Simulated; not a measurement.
# Rh4Lu2, a composed functional: a self-consistent calculation at fixed positions

Program: an electronic-structure code (development build), plane waves with its own PAW datasets. The cell is a known structure type with other elements put in, then strained and with its atoms displaced. It was generated, and needn't be a real material.

## Input

Lengths are in Å, energies in eV and positions fractional. Keys for the starting density, mixing and convergence are left out.

```yaml
crystal:
  lattice:
    - [0.002975, 3.667328, 3.614499]
    - [3.606835, 0.003214, 3.61426]
    - [3.568404, 3.628658, 0.041645]
  atoms:
    - { symbol: Rh, position: [0.660948, 0.605973, 0.634147] }
    - { symbol: Rh, position: [0.14657, 0.595125, 0.609592] }
    - { symbol: Rh, position: [0.60836, 0.650443, 0.125164] }
    - { symbol: Rh, position: [0.630119, 0.141799, 0.616168] }
    - { symbol: Lu, position: [0.995286, 0.008206, 0.962796] }
    - { symbol: Lu, position: [0.222001, 0.295846, 0.245977] }
kpoints:
  mp_grid: { grid: [3, 3, 3], shift: [0, 0, 0] }
magnetization:
  spin_polarized: false
scf:
  occupations: { method: fermi_dirac, width: 0.0622 }
hamiltonian:
  pseudopotentials: { kind: paw }
  xc:
    exchange: pbe
    correlation: pbe
    exx: [{ coeff: 0.331, omega: 0.702 }, { coeff: 0.058 }]
basis:
  ecutwfc: 420
```

## Result

The hybrid ran on the mesh above. Its free energy and density were then corrected to a 4×4×5 mesh, by adding the change that a PBE run showed between the two meshes.

- Free energy: -55088.6724 eV per cell, -9181.4454 eV per atom (its zero depends on the PAW datasets)
- Valence electrons: 118
- k-points at the start of the run: 14
- Spin: not polarised

Electrons near each atom are the smooth valence density's integral over a sphere (radii in Å: Rh 1.40, Lu 1.40). The spheres may overlap, only waves up to 11 Å⁻¹ are summed, and the values aren't ionic charges.

| Atom | Electrons |
|---|---|
| Rh 1 | 16.79 |
| Rh 2 | 16.83 |
| Rh 3 | 16.76 |
| Rh 4 | 16.75 |
| Lu 5 | 23.08 |
| Lu 6 | 23.12 |

Long-wave Fourier components of the smooth valence density, as the integral over the cell of the density times exp(-iG·r), in electrons:

| h k l | d, Å | Re | Im |
|---|---|---|---|
| 1 1 1 | 4.185 | 4.24 | 3.88 |
| 0 1 0 | 4.180 | -6.51 | -4.24 |
| 1 0 0 | 4.180 | 5.22 | -0.42 |
| 0 0 1 | 4.121 | 0.49 | 2.34 |
| 1 0 1 | 3.646 | -4.27 | 1.57 |
| 1 1 0 | 3.593 | -0.83 | 1.65 |
| 0 1 1 | 3.586 | 7.13 | 8.68 |
| 2 1 1 | 2.574 | 31.1 | 7.91 |
| 1 -1 0 | 2.569 | 28.9 | 9.81 |
| 1 2 1 | 2.553 | 29.0 | -0.01 |
| 0 1 -1 | 2.545 | 29.4 | -3.73 |
| 1 1 2 | 2.544 | 29.2 | 10.2 |
| 1 0 -1 | 2.523 | 30.2 | -2.00 |
| 2 0 1 | 2.203 | 23.1 | 22.2 |

This state isn't known to be the ground state.
